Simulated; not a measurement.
# Ag2I2, a composed functional: a self-consistent calculation at fixed positions

Program: an electronic-structure code (development build), plane waves with its own PAW datasets. The cell matches entry 1011050 of the Crystallography Open Database, at 1.008 times its volume per atom.

## Input

Lengths are in Å, energies in eV and positions fractional. Keys for the starting density, mixing and convergence are left out.

```yaml
crystal:
  lattice:
    - [4.59250329, 0.0, 0.0]
    - [-2.29625164, 3.97722817, 0.0]
    - [0.0, 0.0, 7.53050211]
  atoms:
    - { symbol: Ag, position: [0.3333, 0.6667, 0.0] }
    - { symbol: Ag, position: [0.6666, 0.3333, 0.5] }
    - { symbol: I, position: [0.3333, 0.6667, 0.375] }
    - { symbol: I, position: [0.6666, 0.3333, 0.875] }
kpoints:
  mp_grid: { grid: [5, 5, 3], shift: [0.0, 0.0, 0.0] }
magnetization:
  spin_polarized: false
scf:
  occupations: { method: fermi_dirac }
  lower_state_search: "off"
hamiltonian:
  pseudopotentials: { kind: paw }
  xc: { exchange: { pbe: 0.5, rpbe: 0.5 }, correlation: vwn5 }
basis:
  ecutwfc: 420
```

## Result

- Free energy: -30455.9877 eV per cell, -7613.9969 eV per atom (its zero depends on the PAW datasets)
- Energy extrapolated to zero smearing: -30455.9876 eV per cell
- Valence electrons: 72
- k-points at the start of the run: 18
- Spin: not polarised

Electrons near each atom are the smooth valence density's integral over a sphere (radii in Å: Ag 1.40, I 1.40). The spheres may overlap, only waves up to 11 Å⁻¹ are summed, and the values aren't ionic charges.

| Atom | Electrons |
|---|---|
| Ag 1 | 18.02 |
| Ag 2 | 18.02 |
| I 3 | 15.19 |
| I 4 | 15.19 |

Long-wave Fourier components of the smooth valence density, as its integral over the cell times exp(-iG·r), in electrons:

| h k l | d, Å | Re | Im |
|---|---|---|---|
| 0 1 0 | 3.977 | -27.3 | 0.00 |
| 1 0 0 | 3.977 | -27.3 | -0.01 |
| 1 -1 0 | 3.977 | -27.3 | -0.01 |
| 0 0 2 | 3.765 | 29.0 | 24.0 |
| 0 1 1 | 3.517 | 14.0 | 10.2 |
| 0 1 -1 | 3.517 | -14.0 | 10.2 |
| 1 -1 1 | 3.517 | 14.0 | 10.2 |
| 1 -1 -1 | 3.517 | -14.0 | 10.2 |
| 1 0 1 | 3.517 | -14.0 | -10.2 |
| 1 0 -1 | 3.517 | 14.0 | -10.2 |
| 0 1 2 | 2.734 | -11.8 | -9.30 |
| 0 1 -2 | 2.734 | -11.8 | 9.30 |
| 1 0 2 | 2.734 | -11.8 | -9.31 |
| 1 0 -2 | 2.734 | -11.8 | 9.30 |

This state isn't known to be the ground state.
